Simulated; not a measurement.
# Ti2Ga4, r2SCAN: a self-consistent calculation at fixed positions

Program: an electronic-structure code (development build), plane waves with its own PAW datasets. The cell is a known structure type with other elements put in, at an estimated volume. It was generated, and needn't be a real material.

## Input

Lengths are in Å, energies in eV and positions fractional. Keys for the starting density, mixing and convergence are left out.

```yaml
crystal:
  lattice:
    - [0.0, 2.493705, 4.442818]
    - [4.295228, -2.493705, 0.0]
    - [4.295228, 2.493705, 0.0]
  atoms:
    - { symbol: Ti, position: [0.0, 0.0, 0.0] }
    - { symbol: Ti, position: [0.5, 0.25, 0.25] }
    - { symbol: Ga, position: [0.0, 0.33672, 0.33672] }
    - { symbol: Ga, position: [0.0, 0.66328, 0.66328] }
    - { symbol: Ga, position: [0.5, 0.91328, 0.91328] }
    - { symbol: Ga, position: [0.5, 0.58672, 0.58672] }
kpoints:
  mp_grid: { grid: [4, 5, 5], shift: [0.0, 0.0, 0.0] }
magnetization:
  spin_polarized: false
scf:
  occupations: { method: tetrahedron }
  lower_state_search: "off"
hamiltonian:
  pseudopotentials: { kind: paw }
  xc: r2scan
basis:
  ecutwfc: 500
```

## Result

- Free energy: -20171.0528 eV per cell, -3361.8421 eV per atom (its zero depends on the PAW datasets)
- Valence electrons: 76
- k-points at the start of the run: 33
- Spin: not polarised

Electrons near each atom are the smooth valence density's integral over a sphere (radii in Å: Ti 1.40, Ga 1.40). The spheres may overlap, only waves up to 11 Å⁻¹ are summed, and the values aren't ionic charges.

| Atom | Electrons |
|---|---|
| Ti 1 | 10.83 |
| Ti 2 | 10.83 |
| Ga 3 | 12.22 |
| Ga 4 | 12.22 |
| Ga 5 | 12.22 |
| Ga 6 | 12.22 |

Long-wave Fourier components of the smooth valence density, as its integral over the cell times exp(-iG·r), in electrons:

| h k l | d, Å | Re | Im |
|---|---|---|---|
| 0 1 0 | 3.880 | -1.96 | 1.96 |
| 1 -1 0 | 3.880 | -1.96 | 1.96 |
| 0 0 1 | 3.880 | -1.96 | 1.96 |
| 1 0 1 | 3.880 | -1.96 | -1.96 |
| 1 1 1 | 3.088 | -2.30 | 0.00 |
| 1 -1 -1 | 3.088 | -2.30 | 0.00 |
| 1 1 0 | 2.442 | -2.38 | -2.38 |
| 2 -1 0 | 2.442 | -2.38 | -2.38 |
| 1 0 -1 | 2.442 | -2.38 | 2.38 |
| 2 0 1 | 2.442 | -2.38 | 2.38 |
| 0 2 1 | 2.392 | 21.7 | 21.7 |
| 1 -2 -1 | 2.392 | 21.7 | 21.7 |
| 0 1 2 | 2.392 | 21.7 | 21.7 |
| 1 1 2 | 2.392 | 21.7 | -21.7 |

This state isn't known to be the ground state.
